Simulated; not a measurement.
# Zr2Zn2O8, r2SCAN: a self-consistent calculation at fixed positions

Program: an electronic-structure code (development build), plane waves with its own PAW datasets. The cell is a known structure type with other elements put in, at an estimated volume. It was generated, and needn't be a real material.

## Input

Lengths are in Å, energies in eV and positions fractional. Keys for the starting density, mixing and convergence are left out.

```yaml
crystal:
  lattice:
    - [4.812751, 0.0, 0.0]
    - [0.0, 5.878154, 0.0]
    - [-0.027229, 0.0, 5.015516]
  atoms:
    - { symbol: Zr, position: [0.0, 0.8119, 0.25] }
    - { symbol: Zr, position: [0.0, 0.1881, 0.75] }
    - { symbol: Zn, position: [0.5, 0.69182, 0.75] }
    - { symbol: Zn, position: [0.5, 0.30818, 0.25] }
    - { symbol: O, position: [0.2538, 0.6236, 0.4014] }
    - { symbol: O, position: [0.7462, 0.6236, 0.0986] }
    - { symbol: O, position: [0.7462, 0.3764, 0.5986] }
    - { symbol: O, position: [0.2538, 0.3764, 0.9014] }
    - { symbol: O, position: [0.7835, 0.895, 0.5603] }
    - { symbol: O, position: [0.2165, 0.895, 0.9397] }
    - { symbol: O, position: [0.2165, 0.105, 0.4397] }
    - { symbol: O, position: [0.7835, 0.105, 0.0603] }
kpoints:
  mp_grid: { grid: [4, 3, 4], shift: [0.0, 0.0, 0.0] }
magnetization:
  spin_polarized: false
scf:
  occupations: { method: tetrahedron }
  lower_state_search: "off"
hamiltonian:
  pseudopotentials: { kind: paw }
  xc: r2scan
basis:
  ecutwfc: 500
```

## Result

- Free energy: -19588.0738 eV per cell, -1632.3395 eV per atom (its zero depends on the PAW datasets)
- Valence electrons: 96
- k-points at the start of the run: 20
- Spin: not polarised

Electrons near each atom are the smooth valence density's integral over a sphere (radii in Å: Zr 1.40, Zn 1.40, O 0.95). The spheres may overlap, only waves up to 11 Å⁻¹ are summed, and the values aren't ionic charges.

| Atom | Electrons |
|---|---|
| Zr 1 | 11.52 |
| Zr 2 | 11.52 |
| Zn 3 | 11.20 |
| Zn 4 | 11.20 |
| O 5 | 5.70 |
| O 6 | 5.70 |
| O 7 | 5.70 |
| O 8 | 5.70 |
| O 9 | 5.70 |
| O 10 | 5.70 |
| O 11 | 5.70 |
| O 12 | 5.70 |

Long-wave Fourier components of the smooth valence density, as its integral over the cell times exp(-iG·r), in electrons:

| h k l | d, Å | Re | Im |
|---|---|---|---|
| 0 1 0 | 5.878 | 1.41 | 0.00 |
| 1 0 0 | 4.813 | 1.20 | 0.00 |
| 0 1 1 | 3.815 | 0.03 | 0.00 |
| 0 1 -1 | 3.815 | -0.03 | 0.00 |
| 1 1 0 | 3.724 | 15.7 | 0.00 |
| 1 -1 0 | 3.724 | 15.7 | 0.00 |
| 1 1 -1 | 2.996 | -25.7 | 0.00 |
| 1 -1 -1 | 2.996 | 25.7 | 0.00 |
| 1 1 1 | 2.984 | 25.1 | 0.00 |
| 1 -1 1 | 2.984 | -25.1 | 0.00 |
| 0 2 0 | 2.939 | -15.9 | 0.00 |
| 0 2 1 | 2.536 | 2.16 | 0.00 |
| 0 2 -1 | 2.536 | -2.16 | 0.00 |
| 1 2 0 | 2.508 | 5.29 | 0.00 |

This state isn't known to be the ground state.
